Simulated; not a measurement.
# Se6B2Zn2, a composed functional: a self-consistent calculation at fixed positions

Program: an electronic-structure code (development build), plane waves with its own PAW datasets. The cell is a known structure type with other elements put in, at an estimated volume. It was generated, and needn't be a real material.

## Input

Lengths are in Å, energies in eV and positions fractional. Keys for the starting density, mixing and convergence are left out.

```yaml
crystal:
  lattice:
    - [-2.701634, 0.0, 6.102344]
    - [5.852715, 0.0, 0.0]
    - [1.57554, 5.746694, 3.051172]
  atoms:
    - { symbol: Se, position: [0.07831, 0.09689, 0.86722] }
    - { symbol: Se, position: [0.94553, 0.46411, 0.13278] }
    - { symbol: B, position: [0.7241, 0.8051, 0.0478] }
    - { symbol: B, position: [0.7719, 0.3529, 0.9522] }
    - { symbol: Se, position: [0.51661, 0.96001, 0.10538] }
    - { symbol: Se, position: [0.62199, 0.56539, 0.89462] }
    - { symbol: Se, position: [0.69343, 0.57983, 0.33474] }
    - { symbol: Se, position: [0.02817, 0.41457, 0.66526] }
    - { symbol: Zn, position: [0.11348, 0.0855, 0.35108] }
    - { symbol: Zn, position: [0.46456, 0.93658, 0.64892] }
kpoints:
  mp_grid: { grid: [2, 2, 2], shift: [0, 0, 0] }
magnetization:
  spin_polarized: false
scf:
  occupations: { method: fermi_dirac }
hamiltonian:
  pseudopotentials: { kind: paw }
  xc:
    exchange: pbe
    correlation: pbe
    exx: [{ coeff: 0.304, omega: 0.552 }, { coeff: 0.071 }]
basis:
  ecutwfc: 420
```

## Result

The hybrid ran on the mesh above. Its free energy and density were then corrected to a 4×4×3 mesh, by adding the change that a PBE run showed between the two meshes.

- Free energy: -39772.5638 eV per cell, -3977.2564 eV per atom (its zero depends on the PAW datasets)
- Valence electrons: 126
- k-points at the start of the run: 6
- Spin: not polarised

Electrons near each atom are the smooth valence density's integral over a sphere (radii in Å: Se 1.40, B 1.15, Zn 1.40). The spheres may overlap, only waves up to 11 Å⁻¹ are summed, and the values aren't ionic charges.

| Atom | Electrons |
|---|---|
| Se 1 | 15.30 |
| Se 2 | 15.30 |
| B 3 | 3.45 |
| B 4 | 3.45 |
| Se 5 | 15.40 |
| Se 6 | 15.40 |
| Se 7 | 15.32 |
| Se 8 | 15.32 |
| Zn 9 | 10.74 |
| Zn 10 | 10.74 |

Long-wave Fourier components of the smooth valence density, as its integral over the cell times exp(-iG·r), in electrons:

| h k l | d, Å | Re | Im |
|---|---|---|---|
| 0 0 1 | 5.747 | 19.0 | 0.00 |
| 1 0 0 | 5.390 | 7.97 | 15.2 |
| 1 0 1 | 5.390 | 7.97 | 15.2 |
| 0 1 0 | 4.851 | -7.22 | -3.34 |
| 0 1 1 | 4.851 | 7.22 | 3.34 |
| 1 -1 1 | 3.856 | -12.9 | 0.58 |
| 1 -1 -1 | 3.856 | 12.9 | -0.58 |
| 1 0 2 | 3.245 | -14.6 | 6.63 |
| 1 0 -1 | 3.245 | -14.6 | 6.64 |
| 2 -1 0 | 3.157 | 16.1 | 8.86 |
| 2 -1 1 | 3.157 | -16.1 | -8.86 |
| 0 1 2 | 3.115 | 6.12 | 1.30 |
| 0 1 -1 | 3.115 | -6.12 | -1.30 |
| 2 0 1 | 3.051 | 14.2 | 9.32 |

This state isn't known to be the ground state.
